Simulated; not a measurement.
# Ba, a composed functional: a self-consistent calculation at fixed positions

Program: an electronic-structure code (development build), plane waves with its own PAW datasets. The cell matches entry 1521321 of the Crystallography Open Database, at 1.003 times its volume per atom.

## Input

Lengths are in Å, energies in eV and positions fractional. Keys for the starting density, mixing and convergence are left out.

```yaml
crystal:
  lattice:
    - [-5.704892, 0.0, 0.0]
    - [0.0, 0.0, 3.913356]
    - [0.0, 3.653133, 1.956678]
  atoms:
    - { symbol: Ba, position: [0.0, 0.0, 0.0] }
kpoints:
  mp_grid: { grid: [2, 3, 3], shift: [0, 0, 0] }
magnetization:
  spin_polarized: false
scf:
  occupations: { method: fermi_dirac, width: 0.0116 }
hamiltonian:
  pseudopotentials: { kind: paw }
  xc:
    exchange: pbe
    correlation: pbe
    exx: { coeff: 0.393, omega: 0.153 }
basis:
  ecutwfc: 420
```

## Result

The hybrid ran on the mesh above. Its free energy and density were then corrected to a 3×5×5 mesh, by adding the change that a PBE run showed between the two meshes.

- Free energy: -5956.4032 eV per cell, -5956.4032 eV per atom (its zero depends on the PAW datasets)
- Valence electrons: 10
- k-points at the start of the run: 8
- Spin: not polarised

Electrons near each atom are the smooth valence density's integral over a sphere (radii in Å: Ba 1.40). The spheres may overlap, only waves up to 11 Å⁻¹ are summed, and the values aren't ionic charges.

| Atom | Electrons |
|---|---|
| Ba 1 | 7.33 |

Long-wave Fourier components of the smooth valence density, as its integral over the cell times exp(-iG·r), in electrons:

| h k l | d, Å | Re | Im |
|---|---|---|---|
| 1 0 0 | 5.705 | 6.98 | 0.00 |
| 0 0 1 | 3.653 | 4.38 | 0.00 |
| 0 1 0 | 3.450 | 4.13 | 0.00 |
| 0 1 1 | 3.450 | 4.13 | 0.00 |
| 1 0 1 | 3.076 | 3.54 | 0.00 |
| 1 0 -1 | 3.076 | 3.54 | 0.00 |
| 1 1 0 | 2.952 | 3.31 | 0.00 |
| 1 1 1 | 2.952 | 3.31 | 0.00 |
| 1 -1 0 | 2.952 | 3.31 | 0.00 |
| 1 -1 -1 | 2.952 | 3.31 | 0.00 |
| 2 0 0 | 2.852 | 3.29 | 0.00 |
| 2 0 1 | 2.248 | 1.65 | 0.00 |
| 2 0 -1 | 2.248 | 1.65 | 0.00 |
| 2 1 0 | 2.198 | 1.51 | 0.00 |

This state isn't known to be the ground state.
